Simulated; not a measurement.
# Al2B2O6, BLYP: a self-consistent calculation at fixed positions

Program: an electronic-structure code (development build), plane waves with its own PAW datasets. The cell is strained, with displaced atoms. It was generated, and needn't be a real material.

## Input

Lengths are in Å, energies in eV and positions fractional. Keys for the starting density, mixing and convergence are left out.

```yaml
crystal:
  lattice:
    - [4.487227, -0.006289, -0.001599]
    - [-2.24906, 3.880422, 0.013628]
    - [-2.24707, 1.310775, 4.584821]
  atoms:
    - { symbol: Al, position: [0.010659, 0.988245, 0.005562] }
    - { symbol: Al, position: [0.501274, 0.51252, 0.515819] }
    - { symbol: B, position: [0.246505, 0.760411, 0.723612] }
    - { symbol: B, position: [0.756576, 0.240672, 0.245456] }
    - { symbol: O, position: [0.979471, 0.752323, 0.785309] }
    - { symbol: O, position: [0.252674, 0.456832, 0.738988] }
    - { symbol: O, position: [0.572747, 0.054183, 0.768038] }
    - { symbol: O, position: [0.052119, 0.239771, 0.238729] }
    - { symbol: O, position: [0.731914, 0.532826, 0.240689] }
    - { symbol: O, position: [0.434089, 0.925315, 0.262144] }
kpoints:
  mp_grid: { grid: [5, 5, 4], shift: [0.5, 0.0, 0.0] }
magnetization:
  spin_polarized: false
scf:
  occupations: { method: fermi_dirac, width: 0.1161 }
  lower_state_search: "off"
hamiltonian:
  pseudopotentials: { kind: paw }
  xc: blyp
basis:
  ecutwfc: 420
```

## Result

- Free energy: -4822.1810 eV per cell, -482.2181 eV per atom (its zero depends on the PAW datasets)
- Energy extrapolated to zero smearing: -4822.1810 eV per cell
- Valence electrons: 48
- k-points at the start of the run: 51
- Spin: not polarised

Electrons near each atom are the smooth valence density's integral over a sphere (radii in Å: Al 1.40, B 1.15, O 0.95). The spheres may overlap, only waves up to 11 Å⁻¹ are summed, and the values aren't ionic charges.

| Atom | Electrons |
|---|---|
| Al 1 | 3.75 |
| Al 2 | 3.34 |
| B 3 | 5.50 |
| B 4 | 5.36 |
| O 5 | 6.04 |
| O 6 | 6.05 |
| O 7 | 5.97 |
| O 8 | 6.01 |
| O 9 | 5.99 |
| O 10 | 6.00 |

Long-wave Fourier components of the smooth valence density, as its integral over the cell times exp(-iG·r), in electrons:

| h k l | d, Å | Re | Im |
|---|---|---|---|
| 0 0 1 | 4.580 | 1.49 | -0.10 |
| 1 -1 -1 | 3.745 | 0.46 | -0.25 |
| 1 0 0 | 3.736 | 0.06 | -0.86 |
| 0 1 0 | 3.725 | 0.05 | 0.44 |
| 0 1 1 | 3.386 | -4.62 | 0.30 |
| 1 -1 0 | 3.378 | -5.67 | 0.57 |
| 1 0 -1 | 3.374 | -3.60 | 0.70 |
| 1 -1 -2 | 2.579 | 3.31 | 0.75 |
| 1 0 1 | 2.575 | 6.03 | 1.54 |
| 0 1 -1 | 2.563 | 5.22 | 0.30 |
| 0 0 2 | 2.290 | -22.8 | 1.21 |
| 0 1 2 | 2.249 | -1.82 | 2.26 |
| 2 -1 -1 | 2.244 | -10.1 | 0.75 |
| 1 -2 -1 | 2.243 | -10.7 | 0.79 |

This state isn't known to be the ground state.
